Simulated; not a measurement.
# Cd4Br8, a composed functional: a self-consistent calculation at fixed positions

Program: an electronic-structure code (development build), plane waves with its own PAW datasets. The cell is a slab in vacuum. It was generated, and needn't be a real material.

## Input

Lengths are in Å, energies in eV and positions fractional. Keys for the starting density, mixing and convergence are left out.

```yaml
crystal:
  lattice:
    - [9.104351, 0.0, 0.0]
    - [0.016806, -4.614301, 0.0]
    - [0.0, 0.0, 16.406211]
  atoms:
    - { symbol: Cd, position: [0.097742, 0.250929, 0.33144] }
    - { symbol: Cd, position: [0.895639, 0.725398, 0.066159] }
    - { symbol: Cd, position: [0.584734, 0.747013, 0.307242] }
    - { symbol: Cd, position: [0.408479, 0.235021, 0.095887] }
    - { symbol: Br, position: [0.074252, 0.207439, 0.139659] }
    - { symbol: Br, position: [0.938669, 0.795902, 0.264176] }
    - { symbol: Br, position: [0.571536, 0.755801, 0.035122] }
    - { symbol: Br, position: [0.439126, 0.279375, 0.371936] }
    - { symbol: Br, position: [0.797475, 0.253292, 0.423747] }
    - { symbol: Br, position: [0.163106, 0.76568, 0.447397] }
    - { symbol: Br, position: [0.330004, 0.746855, 0.200255] }
    - { symbol: Br, position: [0.668565, 0.202068, 0.184567] }
kpoints:
  mp_grid: { grid: [2, 4, 1], shift: [0.0, 0.0, 0.0] }
magnetization:
  spin_polarized: false
scf:
  occupations: { method: fermi_dirac, width: 0.0122 }
  lower_state_search: "off"
hamiltonian:
  pseudopotentials: { kind: paw }
  xc: { exchange: r2scan, correlation: pbe }
basis:
  ecutwfc: 500
```

## Result

- Free energy: -55416.6158 eV per cell, -4618.0513 eV per atom (its zero depends on the PAW datasets)
- Energy extrapolated to zero smearing: -55416.6122 eV per cell
- Valence electrons: 136
- k-points at the start of the run: 6
- Spin: not polarised

Electrons near each atom are the smooth valence density's integral over a sphere (radii in Å: Cd 1.40, Br 1.40). The spheres may overlap, only waves up to 11 Å⁻¹ are summed, and the values aren't ionic charges.

| Atom | Electrons |
|---|---|
| Cd 1 | 18.32 |
| Cd 2 | 18.34 |
| Cd 3 | 18.32 |
| Cd 4 | 18.39 |
| Br 5 | 6.02 |
| Br 6 | 6.09 |
| Br 7 | 6.07 |
| Br 8 | 6.04 |
| Br 9 | 5.98 |
| Br 10 | 5.99 |
| Br 11 | 6.10 |
| Br 12 | 6.10 |

Long-wave Fourier components of the smooth valence density, as its integral over the cell times exp(-iG·r), in electrons:

| h k l | d, Å | Re | Im |
|---|---|---|---|
| 0 0 1 | 16.406 | 15.3 | -91.0 |
| 1 0 0 | 9.104 | -2.81 | 0.60 |
| 0 0 2 | 8.203 | -7.17 | -3.84 |
| 1 0 1 | 7.961 | -8.32 | 10.1 |
| 1 0 -1 | 7.961 | -4.89 | 2.75 |
| 1 0 2 | 6.094 | 6.25 | 8.59 |
| 1 0 -2 | 6.094 | 3.67 | -2.48 |
| 0 0 3 | 5.469 | 25.5 | -33.7 |
| 1 0 3 | 4.688 | -1.83 | 3.89 |
| 1 0 -3 | 4.688 | 4.80 | 10.1 |
| 0 1 0 | 4.614 | 2.27 | 0.20 |
| 2 0 0 | 4.552 | 25.8 | -1.56 |
| 0 1 1 | 4.442 | -2.47 | 5.05 |
| 0 1 -1 | 4.442 | 3.97 | 10.0 |

This state isn't known to be the ground state.
